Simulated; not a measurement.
# Co4Sc2Sn2Zr2H4, r2SCAN: a self-consistent calculation at fixed positions

Program: an electronic-structure code (development build), plane waves with its own PAW datasets. The cell is a stack of two films. It was generated, and needn't be a real material.

## Input

Lengths are in Å, energies in eV and positions fractional. Keys for the starting density, mixing and convergence are left out.

```yaml
crystal:
  lattice:
    - [4.558974, -0.020715, 0.024589]
    - [-2.261548, -3.870454, -0.044422]
    - [0.060466, 0.091225, 11.049787]
  atoms:
    - { symbol: Co, position: [0.806736, 0.551532, 0.269381] }
    - { symbol: Co, position: [0.135612, 0.232905, 0.575104] }
    - { symbol: Co, position: [0.132101, 0.212558, 0.11442] }
    - { symbol: Co, position: [0.462216, 0.896891, 0.420247] }
    - { symbol: Sc, position: [0.801597, 0.559695, 0.045223] }
    - { symbol: Sc, position: [0.126398, 0.213119, 0.355191] }
    - { symbol: Sn, position: [0.457359, 0.910311, 0.197656] }
    - { symbol: Sn, position: [0.810298, 0.569642, 0.499127] }
    - { symbol: Zr, position: [0.828642, 0.526067, 0.835293] }
    - { symbol: Zr, position: [0.14844, 0.187712, 0.92013] }
    - { symbol: H, position: [0.325715, 0.547434, 0.697919] }
    - { symbol: H, position: [0.499844, 0.867934, 0.882282] }
    - { symbol: H, position: [0.805705, 0.016127, 0.700187] }
    - { symbol: H, position: [0.317835, 0.014255, 0.704289] }
kpoints:
  mp_grid: { grid: [5, 5, 2], shift: [0.0, 0.0, 0.5] }
magnetization:
  spin_polarized: false
scf:
  occupations: { method: fermi_dirac }
  lower_state_search: "off"
hamiltonian:
  pseudopotentials: { kind: paw }
  xc: r2scan
basis:
  ecutwfc: 500
```

## Result

- Free energy: -45332.1174 eV per cell, -3238.0084 eV per atom (its zero depends on the PAW datasets)
- Energy extrapolated to zero smearing: -45331.9580 eV per cell
- Valence electrons: 146
- k-points at the start of the run: 25
- Spin: not polarised

Electrons near each atom are the smooth valence density's integral over a sphere (radii in Å: Co 1.39, Sc 1.40, Sn 1.40, Zr 1.40, H 0.66). The spheres may overlap, only waves up to 11 Å⁻¹ are summed, and the values aren't ionic charges.

| Atom | Electrons |
|---|---|
| Co 1 | 16.81 |
| Co 2 | 16.55 |
| Co 3 | 17.12 |
| Co 4 | 16.66 |
| Sc 5 | 10.12 |
| Sc 6 | 9.83 |
| Sn 7 | 12.48 |
| Sn 8 | 12.37 |
| Zr 9 | 10.31 |
| Zr 10 | 10.61 |
| H 11 | 0.57 |
| H 12 | 0.53 |
| H 13 | 0.56 |
| H 14 | 0.53 |

Long-wave Fourier components of the smooth valence density, as its integral over the cell times exp(-iG·r), in electrons:

| h k l | d, Å | Re | Im |
|---|---|---|---|
| 0 0 1 | 11.048 | -8.76 | -33.1 |
| 0 0 2 | 5.524 | 10.9 | 1.48 |
| 1 0 0 | 3.947 | 19.1 | -2.84 |
| 1 -1 0 | 3.915 | 13.1 | -8.27 |
| 0 1 0 | 3.880 | -6.54 | -15.1 |
| 1 0 1 | 3.718 | 10.7 | 9.32 |
| 1 0 -1 | 3.715 | 5.23 | -6.20 |
| 1 -1 1 | 3.711 | 5.01 | 2.19 |
| 0 0 3 | 3.683 | -16.8 | 4.73 |
| 0 1 -1 | 3.680 | -12.0 | -1.68 |
| 1 -1 -1 | 3.670 | 10.7 | -14.4 |
| 0 1 1 | 3.642 | 2.89 | -10.3 |
| 1 -1 2 | 3.221 | 21.9 | -10.1 |
| 1 0 2 | 3.213 | -5.93 | -20.5 |

This state isn't known to be the ground state.
